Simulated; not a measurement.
# Ni4Si2O8, a composed functional: a self-consistent calculation at fixed positions

Program: an electronic-structure code (development build), plane waves with its own PAW datasets. The cell matches entry 9005818 of the Crystallography Open Database, at 1.029 times its volume per atom.

## Input

Lengths are in Å, energies in eV and positions fractional. Keys for the starting density, mixing and convergence are left out.

```yaml
crystal:
  lattice:
    - [0.0, 4.06786249, 4.06786249]
    - [4.06786249, 0.0, 4.06786249]
    - [4.06786249, 4.06786249, 0.0]
  atoms:
    - { symbol: Ni, position: [0.625, 0.625, 0.625] }
    - { symbol: Ni, position: [0.125, 0.625, 0.625] }
    - { symbol: Ni, position: [0.625, 0.625, 0.125] }
    - { symbol: Ni, position: [0.625, 0.125, 0.625] }
    - { symbol: Si, position: [0.0, 0.0, 0.0] }
    - { symbol: Si, position: [0.25, 0.25, 0.25] }
    - { symbol: O, position: [0.3688, 0.3688, 0.3688] }
    - { symbol: O, position: [0.3564, 0.8812, 0.8812] }
    - { symbol: O, position: [0.3688, 0.3688, 0.8936] }
    - { symbol: O, position: [0.8812, 0.3564, 0.8812] }
    - { symbol: O, position: [0.8936, 0.3688, 0.3688] }
    - { symbol: O, position: [0.8812, 0.8812, 0.8812] }
    - { symbol: O, position: [0.3688, 0.8936, 0.3688] }
    - { symbol: O, position: [0.8812, 0.8812, 0.3564] }
kpoints:
  mp_grid: { grid: [4, 4, 4], shift: [0.0, 0.0, 0.0] }
magnetization:
  spin_polarized: false
scf:
  occupations: { method: fermi_dirac, width: 0.0627 }
  lower_state_search: "off"
hamiltonian:
  pseudopotentials: { kind: paw }
  xc:
    exchange: { pbe: { weight: 1.0, kappa: 1.189, mu: 0.2519 } }
    correlation: pbe
basis:
  ecutwfc: 420
```

## Result

- Free energy: -29281.3000 eV per cell, -2091.5214 eV per atom (its zero depends on the PAW datasets)
- Energy extrapolated to zero smearing: -29281.1400 eV per cell
- Valence electrons: 128
- k-points at the start of the run: 8
- Spin: not polarised

Electrons near each atom are the smooth valence density's integral over a sphere (radii in Å: Ni 1.38, Si 1.40, O 0.95). The spheres may overlap, only waves up to 11 Å⁻¹ are summed, and the values aren't ionic charges.

| Atom | Electrons |
|---|---|
| Ni 1 | 17.58 |
| Ni 2 | 17.58 |
| Ni 3 | 17.58 |
| Ni 4 | 17.58 |
| Si 5 | 6.41 |
| Si 6 | 6.41 |
| O 7 | 5.81 |
| O 8 | 5.81 |
| O 9 | 5.81 |
| O 10 | 5.81 |
| O 11 | 5.81 |
| O 12 | 5.81 |
| O 13 | 5.81 |
| O 14 | 5.81 |

Long-wave Fourier components of the smooth valence density, as its integral over the cell times exp(-iG·r), in electrons:

| h k l | d, Å | Re | Im |
|---|---|---|---|
| 0 0 1 | 4.697 | -18.3 | 18.3 |
| 0 1 0 | 4.697 | -18.3 | 18.3 |
| 1 0 0 | 4.697 | -18.3 | 18.3 |
| 1 1 1 | 4.697 | -18.3 | -18.3 |
| 1 2 1 | 2.876 | 1.77 | 0.00 |
| 2 1 1 | 2.876 | 1.77 | 0.00 |
| 0 1 -1 | 2.876 | 1.77 | 0.00 |
| 1 0 -1 | 2.876 | 1.77 | 0.00 |
| 1 1 2 | 2.876 | 1.77 | 0.00 |
| 1 -1 0 | 2.876 | 1.77 | 0.00 |
| 0 1 2 | 2.453 | 18.1 | 18.1 |
| 0 2 1 | 2.453 | 18.1 | 18.1 |
| 1 0 2 | 2.453 | 18.1 | 18.1 |
| 1 1 -1 | 2.453 | 18.1 | -18.1 |

This state isn't known to be the ground state.
